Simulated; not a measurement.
# CaPb3Si4Os4, a composed functional: a self-consistent calculation at fixed positions

Program: an electronic-structure code (development build), plane waves with its own PAW datasets. The cell is a stack of two films. It was generated, and needn't be a real material.

## Input

Lengths are in Å, energies in eV and positions fractional. Keys for the starting density, mixing and convergence are left out.

```yaml
crystal:
  lattice:
    - [4.995519, 0.05237, -0.13695]
    - [-0.05237, -4.81627, -0.01768]
    - [-0.305595, 0.039451, 10.799997]
  atoms:
    - { symbol: Ca, position: [0.32457, 0.819361, 0.123366] }
    - { symbol: Pb, position: [0.375234, 0.265099, 0.335889] }
    - { symbol: Pb, position: [0.792837, 0.304938, 0.107713] }
    - { symbol: Pb, position: [0.835377, 0.772759, 0.379385] }
    - { symbol: Si, position: [0.056912, 0.33277, 0.882769] }
    - { symbol: Si, position: [0.859973, 0.811623, 0.575552] }
    - { symbol: Si, position: [0.572434, 0.63608, 0.808841] }
    - { symbol: Si, position: [0.404024, 0.11552, 0.647681] }
    - { symbol: Os, position: [0.374475, 0.618261, 0.582881] }
    - { symbol: Os, position: [0.538109, 0.112024, 0.89183] }
    - { symbol: Os, position: [0.874943, 0.326742, 0.678483] }
    - { symbol: Os, position: [0.085456, 0.831842, 0.794236] }
kpoints:
  mp_grid: { grid: [4, 4, 2], shift: [0.5, 0.5, 0.0] }
magnetization:
  spin_polarized: false
scf:
  occupations: { method: fermi_dirac }
  lower_state_search: "off"
hamiltonian:
  pseudopotentials: { kind: paw }
  xc: { exchange: r2scan, correlation: pbe }
basis:
  ecutwfc: 500
```

## Result

- Free energy: -85712.9601 eV per cell, -7142.7467 eV per atom (its zero depends on the PAW datasets)
- Energy extrapolated to zero smearing: -85712.8275 eV per cell
- Valence electrons: 132
- k-points at the start of the run: 16
- Spin: not polarised

Electrons near each atom are the smooth valence density's integral over a sphere (radii in Å: Ca 1.40, Pb 1.40, Si 1.40, Os 1.40). The spheres may overlap, only waves up to 11 Å⁻¹ are summed, and the values aren't ionic charges.

| Atom | Electrons |
|---|---|
| Ca 1 | 8.35 |
| Pb 2 | 11.98 |
| Pb 3 | 12.09 |
| Pb 4 | 12.27 |
| Si 5 | 3.60 |
| Si 6 | 4.02 |
| Si 7 | 3.52 |
| Si 8 | 3.52 |
| Os 9 | 14.80 |
| Os 10 | 14.83 |
| Os 11 | 14.88 |
| Os 12 | 14.83 |

Long-wave Fourier components of the smooth valence density, as its integral over the cell times exp(-iG·r), in electrons:

| h k l | d, Å | Re | Im |
|---|---|---|---|
| 0 0 1 | 10.787 | -4.59 | 20.8 |
| 0 0 2 | 5.394 | -13.0 | 0.09 |
| 1 0 0 | 4.989 | -4.54 | 2.51 |
| 0 1 0 | 4.815 | 0.73 | -2.79 |
| 1 0 -1 | 4.627 | -4.47 | -4.36 |
| 1 0 1 | 4.435 | -0.20 | 11.7 |
| 0 1 -1 | 4.411 | 17.9 | -13.9 |
| 0 1 1 | 4.384 | 12.1 | -10.8 |
| 1 0 -2 | 3.769 | -13.7 | 6.48 |
| 0 1 -2 | 3.607 | -1.01 | -15.7 |
| 0 0 3 | 3.596 | 2.72 | -6.05 |
| 0 1 2 | 3.578 | -4.88 | 22.3 |
| 1 0 2 | 3.565 | -12.0 | -2.08 |
| 1 -1 0 | 3.503 | -17.2 | -10.7 |

This state isn't known to be the ground state.
